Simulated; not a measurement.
# Cs4Si2Sb4, a composed functional: a self-consistent calculation at fixed positions

Program: an electronic-structure code (development build), plane waves with its own PAW datasets. The cell is a known structure type with other elements put in, then strained and with its atoms displaced. It was generated, and needn't be a real material.

## Input

Lengths are in Å, energies in eV and positions fractional. Keys for the starting density, mixing and convergence are left out.

```yaml
crystal:
  lattice:
    - [-0.198546, -0.055383, 6.67414]
    - [7.066845, -3.966443, 3.146671]
    - [7.369702, 4.165186, -3.592781]
  atoms:
    - { symbol: Cs, position: [0.326268, 0.026769, 0.675693] }
    - { symbol: Cs, position: [0.682417, 0.995067, 0.310959] }
    - { symbol: Cs, position: [0.188244, 0.673855, 0.030542] }
    - { symbol: Cs, position: [0.838585, 0.301706, 0.993277] }
    - { symbol: Si, position: [0.257154, 0.481085, 0.510867] }
    - { symbol: Si, position: [0.707944, 0.510158, 0.483889] }
    - { symbol: Sb, position: [0.347071, 0.749594, 0.436182] }
    - { symbol: Sb, position: [0.655872, 0.245733, 0.582185] }
    - { symbol: Sb, position: [0.172154, 0.451439, 0.747904] }
    - { symbol: Sb, position: [0.874734, 0.550893, 0.269755] }
kpoints:
  mp_grid: { grid: [4, 3, 3], shift: [0.5, 0.0, 0.5] }
magnetization:
  spin_polarized: false
scf:
  occupations: { method: methfessel_paxton, width: 0.1469 }
  lower_state_search: "off"
hamiltonian:
  pseudopotentials: { kind: paw }
  xc: { exchange: { rpw86: 0.6, pbe: 0.4 }, correlation: lyp }
basis:
  ecutwfc: 420
```

## Result

- Free energy: -50128.3476 eV per cell, -5012.8348 eV per atom (its zero depends on the PAW datasets)
- Energy extrapolated to zero smearing: -50128.3476 eV per cell
- Valence electrons: 104
- k-points at the start of the run: 18
- Spin: not polarised

Electrons near each atom are the smooth valence density's integral over a sphere (radii in Å: Cs 1.40, Si 1.40, Sb 1.40). The spheres may overlap, only waves up to 11 Å⁻¹ are summed, and the values aren't ionic charges.

| Atom | Electrons |
|---|---|
| Cs 1 | 6.69 |
| Cs 2 | 6.68 |
| Cs 3 | 6.69 |
| Cs 4 | 6.68 |
| Si 5 | 3.87 |
| Si 6 | 3.59 |
| Sb 7 | 13.40 |
| Sb 8 | 13.45 |
| Sb 9 | 13.30 |
| Sb 10 | 13.42 |

Long-wave Fourier components of the smooth valence density, as its integral over the cell times exp(-iG·r), in electrons:

| h k l | d, Å | Re | Im |
|---|---|---|---|
| 0 1 1 | 7.207 | 19.6 | -0.78 |
| 0 0 1 | 7.123 | -24.2 | 0.12 |
| 0 1 0 | 6.967 | -23.1 | -1.36 |
| 1 0 -1 | 6.193 | 0.11 | 3.68 |
| 1 1 0 | 5.915 | 2.28 | 3.99 |
| 1 1 -1 | 5.178 | 3.94 | -0.92 |
| 1 0 0 | 5.102 | -0.02 | -2.41 |
| 1 0 -2 | 4.338 | -17.6 | -2.63 |
| 1 -1 -1 | 4.224 | 15.9 | -0.68 |
| 0 1 2 | 4.177 | -10.1 | -0.89 |
| 1 1 1 | 4.107 | -17.7 | 2.41 |
| 1 2 0 | 4.084 | 19.2 | -2.76 |
| 0 2 1 | 4.082 | -7.27 | -0.27 |
| 0 1 -1 | 4.037 | -20.8 | -1.13 |

This state isn't known to be the ground state.
